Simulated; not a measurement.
# BaEuO3, r2SCAN: a self-consistent calculation at fixed positions

Program: an electronic-structure code (development build), plane waves with its own PAW datasets. The cell is a known structure type with other elements put in, then strained and with its atoms displaced. It was generated, and needn't be a real material.

## Input

Lengths are in Å, energies in eV and positions fractional. Keys for the starting density, mixing and convergence are left out.

```yaml
crystal:
  lattice:
    - [4.490599, -0.000281, 0.000221]
    - [-0.000281, 4.500536, -0.003702]
    - [0.000221, -0.003702, 4.483341]
  atoms:
    - { symbol: Ba, position: [0.96237, 0.996981, 0.013634] }
    - { symbol: Eu, position: [0.489656, 0.505165, 0.501707] }
    - { symbol: O, position: [0.513958, 0.511574, 0.994846] }
    - { symbol: O, position: [0.007059, 0.480927, 0.505011] }
    - { symbol: O, position: [0.505134, 0.976765, 0.494135] }
kpoints:
  mp_grid: { grid: [4, 4, 4], shift: [0.5, 0.0, 0.5] }
magnetization:
  spin_polarized: false
scf:
  occupations: { method: fermi_dirac }
  lower_state_search: standard
hamiltonian:
  pseudopotentials: { kind: paw }
  xc: r2scan
basis:
  ecutwfc: 500
```

## Result

- Free energy: -16450.2111 eV per cell, -3290.0422 eV per atom (its zero depends on the PAW datasets)
- Energy extrapolated to zero smearing: -16450.0970 eV per cell
- Valence electrons: 45
- k-points at the start of the run: 32
- Spin: not polarised

Electrons near each atom are the smooth valence density's integral over a sphere (radii in Å: Ba 1.40, Eu 1.40, O 0.95). The spheres may overlap, only waves up to 11 Å⁻¹ are summed, and the values aren't ionic charges.

| Atom | Electrons |
|---|---|
| Ba 1 | 7.27 |
| Eu 2 | 14.94 |
| O 3 | 5.62 |
| O 4 | 5.62 |
| O 5 | 5.63 |

Long-wave Fourier components of the smooth valence density, as its integral over the cell times exp(-iG·r), in electrons:

| h k l | d, Å | Re | Im |
|---|---|---|---|
| 0 1 0 | 4.500 | -12.2 | 1.06 |
| 1 0 0 | 4.491 | -12.3 | 0.97 |
| 0 0 1 | 4.483 | -12.2 | -0.21 |
| 1 -1 0 | 3.179 | 9.04 | 3.35 |
| 0 1 -1 | 3.179 | 9.00 | 0.87 |
| 1 1 0 | 3.179 | 8.88 | -0.38 |
| 0 1 1 | 3.174 | 9.05 | -0.94 |
| 1 0 1 | 3.173 | 8.97 | 1.76 |
| 1 0 -1 | 3.173 | 8.81 | 2.26 |
| 1 -1 1 | 2.595 | 6.37 | -1.69 |
| 1 1 -1 | 2.594 | 6.24 | 0.44 |
| 1 -1 -1 | 2.592 | 6.27 | -1.76 |
| 1 1 1 | 2.592 | 6.36 | 0.51 |
| 0 2 0 | 2.250 | 18.8 | 0.98 |

This state isn't known to be the ground state.
